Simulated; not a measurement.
# N4W4, PBE with spin-orbit coupling: a self-consistent calculation at fixed positions

Program: an electronic-structure code (development build), plane waves with its own PAW datasets. The cell is strained, with displaced atoms. It was generated, and needn't be a real material.

## Input

Lengths are in Å, energies in eV and positions fractional. Keys for the starting density, mixing and convergence are left out.

```yaml
crystal:
  lattice:
    - [4.177057, -0.000625, -0.000367]
    - [-0.000625, 4.177051, -0.001407]
    - [-0.000367, -0.001407, 4.177428]
  atoms:
    - { symbol: "N", position: [0.520893, 0.991386, 0.007868] }
    - { symbol: "N", position: [0.990768, 0.010565, 0.518812] }
    - { symbol: "N", position: [0.976726, 0.493045, 0.013264] }
    - { symbol: "N", position: [0.507178, 0.525128, 0.504377] }
    - { symbol: W, position: [0.998445, 0.018677, 0.011083] }
    - { symbol: W, position: [0.990667, 0.495681, 0.507385] }
    - { symbol: W, position: [0.504157, 0.458908, 0.972517] }
    - { symbol: W, position: [0.506019, 0.985503, 0.506962] }
kpoints:
  mp_grid: { grid: [4, 4, 4], shift: [0.0, 0.0, 0.0] }
magnetization:
  noncollinear: true
  spin_orbit: true
scf:
  occupations: { method: fermi_dirac }
hamiltonian:
  pseudopotentials: { kind: paw_fr }
  xc: pbe
basis:
  ecutwfc: 420
```

## Result

- Free energy: -43169.1828 eV per cell, -5396.1478 eV per atom (its zero depends on the PAW datasets)
- Energy extrapolated to zero smearing: -43169.1182 eV per cell
- Valence electrons: 76
- k-points at the start of the run: 36
- Spin: spinor wavefunctions, with every site's spin moment under 0.01 μB

Electrons near each atom are the smooth valence density's integral over a sphere (radii in Å: N 1.02, W 1.40). The spheres may overlap, only waves up to 11 Å⁻¹ are summed, and the values aren't ionic charges.

| Atom | Electrons |
|---|---|
| N 1 | 5.42 |
| N 2 | 5.40 |
| N 3 | 5.41 |
| N 4 | 5.44 |
| W 5 | 13.44 |
| W 6 | 13.40 |
| W 7 | 13.51 |
| W 8 | 13.47 |

Long-wave Fourier components of the smooth valence density, as the integral over the cell of the density times exp(-iG·r), in electrons:

| h k l | d, Å | Re | Im |
|---|---|---|---|
| 0 0 1 | 4.177 | -0.15 | 1.97 |
| 1 0 0 | 4.177 | -0.02 | 2.85 |
| 0 1 0 | 4.177 | 0.26 | -2.68 |
| 0 1 -1 | 2.955 | 0.04 | -2.13 |
| 1 -1 0 | 2.954 | -0.26 | 0.65 |
| 1 0 -1 | 2.954 | 0.14 | 1.72 |
| 1 0 1 | 2.954 | 0.09 | -1.45 |
| 1 1 0 | 2.953 | -0.21 | -1.21 |
| 0 1 1 | 2.953 | 0.59 | -4.81 |
| 1 -1 1 | 2.412 | 11.0 | -1.01 |
| 1 1 -1 | 2.412 | 11.1 | 0.89 |
| 1 -1 -1 | 2.412 | 10.5 | -2.65 |
| 1 1 1 | 2.411 | 10.6 | 2.58 |
| 0 0 2 | 2.089 | 25.7 | -1.17 |

This state isn't known to be the ground state.
